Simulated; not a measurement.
# Ir6Hf2B8, PBE: a self-consistent calculation at fixed positions

Program: an electronic-structure code (development build), plane waves with its own PAW datasets. The cell is strained, with displaced atoms. It was generated, and needn't be a real material.

## Input

Lengths are in Å, energies in eV and positions fractional. Keys for the starting density, mixing and convergence are left out.

```yaml
crystal:
  lattice:
    - [7.502457, -0.093084, 0.010205]
    - [-3.831841, 6.404645, 0.091935]
    - [0.004714, 0.051764, 3.439047]
  atoms:
    - { symbol: Ir, position: [0.071363, 0.330936, 0.236895] }
    - { symbol: Ir, position: [0.733847, 0.08239, 0.73601] }
    - { symbol: Ir, position: [0.662235, 0.74435, 0.264883] }
    - { symbol: Ir, position: [0.911226, 0.683951, 0.716878] }
    - { symbol: Ir, position: [0.25048, 0.903097, 0.25018] }
    - { symbol: Ir, position: [0.329354, 0.238324, 0.762661] }
    - { symbol: Hf, position: [0.350613, 0.707426, 0.724919] }
    - { symbol: Hf, position: [0.66491, 0.326211, 0.2147] }
    - { symbol: B, position: [0.988343, 0.999416, 0.99107] }
    - { symbol: B, position: [0.009331, 0.996951, 0.526502] }
    - { symbol: B, position: [0.384474, 0.449815, 0.184939] }
    - { symbol: B, position: [0.98437, 0.393519, 0.741743] }
    - { symbol: B, position: [0.56299, 0.974269, 0.241389] }
    - { symbol: B, position: [0.58916, 0.54927, 0.732742] }
    - { symbol: B, position: [0.036296, 0.589401, 0.241558] }
    - { symbol: B, position: [0.426531, 0.037259, 0.758782] }
kpoints:
  mp_grid: { grid: [3, 3, 5], shift: [0.0, 0.0, 0.0] }
magnetization:
  spin_polarized: false
scf:
  occupations: { method: fermi_dirac }
  lower_state_search: "off"
hamiltonian:
  pseudopotentials: { kind: paw }
  xc: pbe
basis:
  ecutwfc: 420
```

## Result

- Free energy: -104305.9280 eV per cell, -6519.1205 eV per atom (its zero depends on the PAW datasets)
- Energy extrapolated to zero smearing: -104305.8715 eV per cell
- Valence electrons: 178
- k-points at the start of the run: 23
- Spin: not polarised

Electrons near each atom are the smooth valence density's integral over a sphere (radii in Å: Ir 1.40, Hf 1.40, B 1.15). The spheres may overlap, only waves up to 11 Å⁻¹ are summed, and the values aren't ionic charges.

| Atom | Electrons |
|---|---|
| Ir 1 | 16.81 |
| Ir 2 | 16.79 |
| Ir 3 | 16.64 |
| Ir 4 | 16.56 |
| Ir 5 | 16.87 |
| Ir 6 | 16.68 |
| Hf 7 | 24.57 |
| Hf 8 | 24.36 |
| B 9 | 3.26 |
| B 10 | 3.36 |
| B 11 | 3.40 |
| B 12 | 3.56 |
| B 13 | 3.68 |
| B 14 | 3.51 |
| B 15 | 3.41 |
| B 16 | 3.79 |

Long-wave Fourier components of the smooth valence density, as its integral over the cell times exp(-iG·r), in electrons:

| h k l | d, Å | Re | Im |
|---|---|---|---|
| 1 -1 0 | 6.532 | -16.3 | -1.61 |
| 1 0 0 | 6.390 | -14.9 | 1.46 |
| 0 1 0 | 6.354 | -3.43 | 3.29 |
| 2 -1 0 | 3.750 | 12.1 | 1.80 |
| 1 -2 0 | 3.729 | 6.27 | 2.00 |
| 1 1 0 | 3.650 | 9.00 | -6.34 |
| 0 0 1 | 3.438 | -0.69 | 0.58 |
| 2 -2 0 | 3.266 | -22.0 | -6.36 |
| 2 0 0 | 3.195 | -25.6 | -0.02 |
| 0 2 0 | 3.177 | -41.2 | 5.28 |
| 0 1 1 | 3.063 | -19.1 | -4.15 |
| 1 -1 -1 | 3.058 | 12.9 | -4.56 |
| 1 0 1 | 3.051 | 14.0 | -1.23 |
| 1 -1 1 | 3.026 | -13.0 | -3.00 |

This state isn't known to be the ground state.
